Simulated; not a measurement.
# P8Pa6, BLYP: a self-consistent calculation at fixed positions

Program: an electronic-structure code (development build), plane waves with its own PAW datasets. The cell is strained, with displaced atoms. It was generated, and needn't be a real material.

## Input

Lengths are in Å, energies in eV and positions fractional. Keys for the starting density, mixing and convergence are left out.

```yaml
crystal:
  lattice:
    - [-4.124603, 4.124495, 4.18401]
    - [4.108031, -4.114052, 4.156995]
    - [4.107871, 4.09732, -4.173567]
  atoms:
    - { symbol: P, position: [0.143839, 0.146232, 0.14608] }
    - { symbol: P, position: [0.826351, 0.475976, 0.987191] }
    - { symbol: P, position: [0.47065, 0.990764, 0.329696] }
    - { symbol: P, position: [0.975402, 0.838355, 0.490405] }
    - { symbol: P, position: [0.327861, 0.511857, 0.966405] }
    - { symbol: P, position: [0.687983, 0.642796, 0.666288] }
    - { symbol: P, position: [0.006966, 0.325885, 0.48371] }
    - { symbol: P, position: [0.503667, 0.998534, 0.822812] }
    - { symbol: Pa, position: [0.273885, 0.638864, 0.395376] }
    - { symbol: Pa, position: [0.347725, 0.176079, 0.590788] }
    - { symbol: Pa, position: [0.7366, 0.868673, 0.08861] }
    - { symbol: Pa, position: [0.124674, 0.738134, 0.869441] }
    - { symbol: Pa, position: [0.608281, 0.361472, 0.238411] }
    - { symbol: Pa, position: [0.82947, 0.111806, 0.697803] }
kpoints:
  mp_grid: { grid: [3, 3, 3], shift: [0.0, 0.0, 0.5] }
magnetization:
  spin_polarized: false
scf:
  occupations: { method: gaussian, width: 0.1208 }
  lower_state_search: "off"
hamiltonian:
  pseudopotentials: { kind: paw }
  xc: blyp
basis:
  ecutwfc: 420
```

## Result

- Free energy: -88170.4370 eV per cell, -6297.8884 eV per atom (its zero depends on the PAW datasets)
- Energy extrapolated to zero smearing: -88170.3624 eV per cell
- Valence electrons: 118
- k-points at the start of the run: 14
- Spin: not polarised

Electrons near each atom are the smooth valence density's integral over a sphere (radii in Å: P 1.39, Pa 1.40). The spheres may overlap, only waves up to 11 Å⁻¹ are summed, and the values aren't ionic charges.

| Atom | Electrons |
|---|---|
| P 1 | 4.76 |
| P 2 | 4.74 |
| P 3 | 5.17 |
| P 4 | 4.86 |
| P 5 | 4.77 |
| P 6 | 4.85 |
| P 7 | 4.79 |
| P 8 | 5.11 |
| Pa 9 | 9.79 |
| Pa 10 | 9.96 |
| Pa 11 | 9.81 |
| Pa 12 | 9.85 |
| Pa 13 | 9.74 |
| Pa 14 | 9.86 |

Long-wave Fourier components of the smooth valence density, as the integral over the cell of the density times exp(-iG·r), in electrons:

| h k l | d, Å | Re | Im |
|---|---|---|---|
| 1 0 -1 | 5.865 | 1.69 | 0.86 |
| 1 0 0 | 5.863 | -3.00 | 0.28 |
| 0 1 -1 | 5.848 | -1.26 | 1.47 |
| 0 1 0 | 5.841 | 5.45 | 1.66 |
| 1 -1 0 | 5.823 | -4.38 | -1.07 |
| 0 0 1 | 5.800 | -3.24 | 1.67 |
| 1 1 -1 | 4.170 | 1.33 | 4.87 |
| 1 -1 1 | 4.111 | 0.29 | -3.18 |
| 1 -1 -1 | 4.108 | 1.86 | 3.42 |
| 2 0 -1 | 3.398 | 3.98 | -9.90 |
| 1 1 -2 | 3.388 | -3.90 | -10.3 |
| 1 1 0 | 3.384 | 3.24 | 9.79 |
| 0 2 -1 | 3.383 | -8.79 | 13.1 |
| 2 -1 0 | 3.374 | -3.90 | 11.6 |

This state isn't known to be the ground state.
